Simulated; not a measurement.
# Np4, PBE: a self-consistent calculation at fixed positions

Program: an electronic-structure code (development build), plane waves with its own PAW datasets. The cell matches entry 9008586 of the Crystallography Open Database, at 1.000 times its volume per atom.

## Input

Lengths are in Å, energies in eV and positions fractional. Keys for the starting density, mixing and convergence are left out.

```yaml
crystal:
  lattice:
    - [4.897, 0.0, 0.0]
    - [0.0, 4.897, 0.0]
    - [0.0, 0.0, 3.388]
  atoms:
    - { symbol: Np, position: [0.0, 0.0, 0.0] }
    - { symbol: Np, position: [0.5, 0.5, 0.0] }
    - { symbol: Np, position: [0.0, 0.5, 0.625] }
    - { symbol: Np, position: [0.5, 0.0, 0.375] }
kpoints:
  mp_grid: { grid: [4, 4, 5], shift: [0.5, 0.5, 0.5] }
magnetization:
  spin_polarized: false
scf:
  occupations: { method: fermi_dirac, width: 0.0124 }
  lower_state_search: "off"
hamiltonian:
  pseudopotentials: { kind: paw }
  xc: pbe
basis:
  ecutwfc: 420
```

## Result

- Free energy: -58257.6626 eV per cell, -14564.4157 eV per atom (its zero depends on the PAW datasets)
- Energy extrapolated to zero smearing: -58257.6610 eV per cell
- Valence electrons: 60
- k-points at the start of the run: 9
- Spin: not polarised

Electrons near each atom are the smooth valence density's integral over a sphere (radii in Å: Np 1.40). The spheres may overlap, only waves up to 11 Å⁻¹ are summed, and the values aren't ionic charges.

| Atom | Electrons |
|---|---|
| Np 1 | 12.75 |
| Np 2 | 12.75 |
| Np 3 | 12.73 |
| Np 4 | 12.73 |

Long-wave Fourier components of the smooth valence density, as the integral over the cell of the density times exp(-iG·r), in electrons:

| h k l | d, Å | Re | Im |
|---|---|---|---|
| 1 1 0 | 3.463 | 0.03 | 0.00 |
| 1 -1 0 | 3.463 | 0.03 | 0.00 |
| 0 0 1 | 3.388 | 4.65 | 0.00 |
| 0 1 1 | 2.786 | 0.00 | -8.33 |
| 0 1 -1 | 2.786 | 0.00 | 8.33 |
| 1 0 1 | 2.786 | 0.00 | 8.33 |
| 1 0 -1 | 2.786 | 0.00 | -8.33 |
| 0 2 0 | 2.449 | 18.0 | 0.00 |
| 2 0 0 | 2.449 | 18.0 | 0.00 |
| 1 1 1 | 2.422 | 14.9 | 0.00 |
| 1 1 -1 | 2.422 | 14.9 | 0.00 |
| 1 -1 1 | 2.422 | 14.9 | 0.00 |
| 1 -1 -1 | 2.422 | 14.9 | 0.00 |
| 0 2 1 | 1.984 | 1.60 | 0.00 |

This state isn't known to be the ground state.
